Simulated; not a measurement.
# Fe8O15BrH8, r2SCAN: a self-consistent calculation at fixed positions

Program: an electronic-structure code (development build), plane waves with its own PAW datasets. The cell is a crystal's, with a point defect. It was generated, and needn't be a real material.

## Input

Lengths are in Å, energies in eV and positions fractional. Keys for the starting density, mixing and convergence are left out.

```yaml
crystal:
  lattice:
    - [10.360281, 0.02877, -0.062703]
    - [0.017446, 6.468159, 0.077346]
    - [-0.028984, 0.05896, 4.850911]
  atoms:
    - { symbol: Fe, position: [0.8586, 0.113694, 0.023878] }
    - { symbol: Fe, position: [0.849018, 0.615681, 0.067216] }
    - { symbol: Fe, position: [0.64708, 0.392849, 0.531476] }
    - { symbol: Fe, position: [0.642082, 0.882053, 0.552254] }
    - { symbol: Fe, position: [0.354674, 0.134467, 0.472661] }
    - { symbol: Fe, position: [0.353714, 0.650637, 0.46373] }
    - { symbol: Fe, position: [0.13651, 0.363974, 0.941433] }
    - { symbol: Fe, position: [0.144488, 0.893404, 0.944489] }
    - { symbol: O, position: [0.198844, 0.139724, 0.698605] }
    - { symbol: O, position: [0.200874, 0.627795, 0.722661] }
    - { symbol: O, position: [0.300408, 0.381367, 0.218802] }
    - { symbol: Br, position: [0.28773, 0.845787, 0.218797] }
    - { symbol: O, position: [0.695405, 0.113793, 0.804068] }
    - { symbol: O, position: [0.693916, 0.634942, 0.784563] }
    - { symbol: O, position: [0.7914, 0.354952, 0.31525] }
    - { symbol: O, position: [0.803499, 0.881318, 0.306074] }
    - { symbol: O, position: [0.060571, 0.138459, 0.212773] }
    - { symbol: O, position: [0.043177, 0.637228, 0.208796] }
    - { symbol: O, position: [0.44565, 0.366819, 0.69071] }
    - { symbol: O, position: [0.433723, 0.86988, 0.695477] }
    - { symbol: O, position: [0.556022, 0.134535, 0.317887] }
    - { symbol: O, position: [0.556811, 0.619836, 0.303777] }
    - { symbol: O, position: [0.949233, 0.38173, 0.833152] }
    - { symbol: O, position: [0.966577, 0.859301, 0.839245] }
    - { symbol: H, position: [0.073343, 0.121743, 0.417447] }
    - { symbol: H, position: [0.079291, 0.614331, 0.418384] }
    - { symbol: H, position: [0.416647, 0.391853, 0.926573] }
    - { symbol: H, position: [0.40923, 0.868174, 0.917686] }
    - { symbol: H, position: [0.582874, 0.128127, 0.088394] }
    - { symbol: H, position: [0.59661, 0.63737, 0.059157] }
    - { symbol: H, position: [0.928397, 0.381044, 0.607707] }
    - { symbol: H, position: [0.90226, 0.856082, 0.628385] }
kpoints:
  mp_grid: { grid: [2, 3, 4], shift: [0.0, 0.5, 0.5] }
magnetization:
  spin_polarized: false
scf:
  occupations: { method: gaussian, width: 0.0877 }
  lower_state_search: "off"
hamiltonian:
  pseudopotentials: { kind: paw }
  xc: r2scan
total_charge: -1
basis:
  ecutwfc: 500
```

## Result

- Free energy: -47306.2925 eV per cell, -1478.3216 eV per atom (its zero depends on the PAW datasets)
- Energy extrapolated to zero smearing: -47306.2419 eV per cell
- Valence electrons: 234
- k-points at the start of the run: 12
- Spin: not polarised

Electrons near each atom are the smooth valence density's integral over a sphere (radii in Å: Fe 1.40, O 0.95, Br 1.40, H 0.66). The spheres may overlap, only waves up to 11 Å⁻¹ are summed, and the values aren't ionic charges.

| Atom | Electrons |
|---|---|
| Fe 1 | 15.39 |
| Fe 2 | 15.34 |
| Fe 3 | 15.72 |
| Fe 4 | 15.53 |
| Fe 5 | 15.74 |
| Fe 6 | 16.43 |
| Fe 7 | 15.56 |
| Fe 8 | 16.19 |
| O 9 | 5.62 |
| O 10 | 5.57 |
| O 11 | 5.53 |
| Br 12 | 7.58 |
| O 13 | 5.57 |
| O 14 | 5.59 |
| O 15 | 5.58 |
| O 16 | 5.54 |
| O 17 | 5.79 |
| O 18 | 5.70 |
| O 19 | 5.65 |
| O 20 | 5.74 |
| O 21 | 5.67 |
| O 22 | 5.62 |
| O 23 | 5.73 |
| O 24 | 5.68 |
| H 25 | 0.96 |
| H 26 | 0.80 |
| H 27 | 0.62 |
| H 28 | 0.79 |
| H 29 | 0.68 |
| H 30 | 0.57 |
| H 31 | 0.74 |
| H 32 | 0.60 |

Long-wave Fourier components of the smooth valence density, as its integral over the cell times exp(-iG·r), in electrons:

| h k l | d, Å | Re | Im |
|---|---|---|---|
| 1 0 0 | 10.360 | 0.88 | -1.08 |
| 0 1 0 | 6.467 | 1.35 | 0.58 |
| 1 1 0 | 5.500 | 0.72 | -4.31 |
| 1 -1 0 | 5.472 | 1.83 | -0.53 |
| 2 0 0 | 5.180 | -24.9 | -3.03 |
| 0 0 1 | 4.850 | -2.64 | 3.35 |
| 1 0 -1 | 4.413 | 65.1 | 2.50 |
| 1 0 1 | 4.372 | 75.1 | 0.65 |
| 2 1 0 | 4.054 | -2.43 | -1.75 |
| 2 -1 0 | 4.032 | 1.94 | -0.14 |
| 0 1 1 | 3.926 | 2.41 | 3.48 |
| 0 1 -1 | 3.836 | 1.07 | -6.13 |
| 1 -1 -1 | 3.679 | 6.12 | 3.11 |
| 1 1 1 | 3.663 | 2.58 | -0.97 |

This state isn't known to be the ground state.
